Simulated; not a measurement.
# CeClF, PBE: a self-consistent calculation at fixed positions

Program: an electronic-structure code (development build), plane waves with its own PAW datasets. The system is an isolated atom, molecule or cluster in a periodic box.

## Input

Lengths are in Å, energies in eV and positions fractional. Keys for the starting density, mixing and convergence are left out.

```yaml
crystal:
  lattice:
    - [14.313126, 0.0, 0.0]
    - [0.0, 14.313126, 0.0]
    - [0.0, 0.0, 14.313126]
  atoms:
    - { symbol: Ce, position: [0.5, 0.5, 0.5], spin: 1 }
    - { symbol: Cl, position: [0.674874318, 0.5, 0.621315652] }
    - { symbol: F, position: [0.35321242, 0.5, 0.601831025] }
kpoints:
  mp_grid: { grid: [1, 1, 1], shift: [0.0, 0.0, 0.0] }
magnetization:
  spin_polarized: true
scf:
  occupations: { method: gaussian, width: 0.0217 }
hamiltonian:
  pseudopotentials: { kind: paw }
  xc: pbe
basis:
  ecutwfc: 420
```

## Result

- Free energy: -8464.1077 eV per cell, -2821.3692 eV per atom (its zero depends on the PAW datasets)
- Energy extrapolated to zero smearing: -8464.1077 eV per cell
- Valence electrons: 26
- k-points at the start of the run: 1 (the crystal's symmetry wasn't imposed)
- Spin: collinear
- Total spin moment of the cell: about 2.0 μB

Electrons near each atom are the smooth valence density's integral over a sphere (radii in Å: Ce 1.40, Cl 1.28, F 0.96). The spheres may overlap, only waves up to 11 Å⁻¹ are summed, and the values aren't ionic charges. The spin moments are the program's own, from other spheres that don't overlap.

| Atom | Electrons | Spin moment, μB |
|---|---|---|
| Ce 1 | 9.25 | 1.47 |
| Cl 2 | 6.11 | -0.02 |
| F 3 | 6.59 | -0.02 |

Long-wave Fourier components of the smooth valence density, as its integral over the cell times exp(-iG·r), in electrons:

| h k l | d, Å | Re | Im |
|---|---|---|---|
| 0 0 1 | 14.313 | -21.7 | 9.46 |
| 0 1 0 | 14.313 | -25.2 | -0.01 |
| 1 0 0 | 14.313 | -18.3 | 0.58 |
| 0 1 1 | 10.121 | 21.0 | -9.22 |
| 0 1 -1 | 10.121 | 21.0 | 9.23 |
| 1 0 1 | 10.121 | 15.2 | -4.75 |
| 1 0 -1 | 10.121 | 16.8 | 4.99 |
| 1 1 0 | 10.121 | 17.7 | -0.42 |
| 1 -1 0 | 10.121 | 17.7 | -0.45 |
| 1 1 1 | 8.264 | -14.7 | 4.54 |
| 1 1 -1 | 8.264 | -16.1 | -4.99 |
| 1 -1 1 | 8.264 | -14.7 | 4.56 |
| 1 -1 -1 | 8.264 | -16.1 | -4.96 |
| 0 0 2 | 7.157 | 11.8 | -13.3 |

A later search on this cell and these settings reached a state 3.8 meV per atom lower, so the state above isn't the ground state.
